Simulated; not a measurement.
# Ag2SnLi, r2SCAN: a self-consistent calculation at fixed positions

Program: an electronic-structure code (development build), plane waves with its own PAW datasets. The cell is strained, with displaced atoms. It was generated, and needn't be a real material.

## Input

Lengths are in Å, energies in eV and positions fractional. Keys for the starting density, mixing and convergence are left out.

```yaml
crystal:
  lattice:
    - [-0.014663, 3.345612, 3.34784]
    - [3.312325, 0.00617, 3.327006]
    - [3.330204, 3.342658, -0.011709]
  atoms:
    - { symbol: Ag, position: [0.25858, 0.251172, 0.227395] }
    - { symbol: Ag, position: [0.799303, 0.742525, 0.717601] }
    - { symbol: Sn, position: [0.496667, 0.521161, 0.480141] }
    - { symbol: Li, position: [0.99004, 0.988039, 0.063946] }
kpoints:
  mp_grid: { grid: [5, 5, 5], shift: [0.5, 0.0, 0.0] }
magnetization:
  spin_polarized: false
scf:
  occupations: { method: methfessel_paxton, width: 0.0317 }
  lower_state_search: "off"
hamiltonian:
  pseudopotentials: { kind: paw }
  xc: r2scan
basis:
  ecutwfc: 500
```

## Result

- Free energy: -21452.2663 eV per cell, -5363.0666 eV per atom (its zero depends on the PAW datasets)
- Energy extrapolated to zero smearing: -21452.2663 eV per cell
- Valence electrons: 55
- k-points at the start of the run: 63
- Spin: not polarised

Electrons near each atom are the smooth valence density's integral over a sphere (radii in Å: Ag 1.40, Sn 1.40, Li 1.40). The spheres may overlap, only waves up to 11 Å⁻¹ are summed, and the values aren't ionic charges.

| Atom | Electrons |
|---|---|
| Ag 1 | 18.08 |
| Ag 2 | 18.09 |
| Sn 3 | 12.30 |
| Li 4 | 2.71 |

Long-wave Fourier components of the smooth valence density, as the integral over the cell of the density times exp(-iG·r), in electrons:

| h k l | d, Å | Re | Im |
|---|---|---|---|
| 1 0 0 | 3.869 | -4.04 | -0.74 |
| 0 0 1 | 3.864 | -8.73 | -2.23 |
| 1 1 1 | 3.846 | -9.84 | -0.71 |
| 0 1 0 | 3.837 | -8.41 | 1.44 |
| 1 1 0 | 3.343 | -15.9 | 3.66 |
| 1 0 1 | 3.341 | -16.4 | 0.87 |
| 0 1 1 | 3.329 | -15.8 | -5.93 |
| 1 0 -1 | 2.370 | 26.7 | -6.98 |
| 2 1 1 | 2.366 | 27.7 | -3.53 |
| 0 1 -1 | 2.360 | 27.7 | -4.00 |
| 1 1 2 | 2.359 | 27.6 | 3.61 |
| 1 -1 0 | 2.357 | 27.6 | -3.10 |
| 1 2 1 | 2.347 | 28.1 | -0.43 |
| 2 1 0 | 2.022 | -7.42 | 2.08 |

This state isn't known to be the ground state.
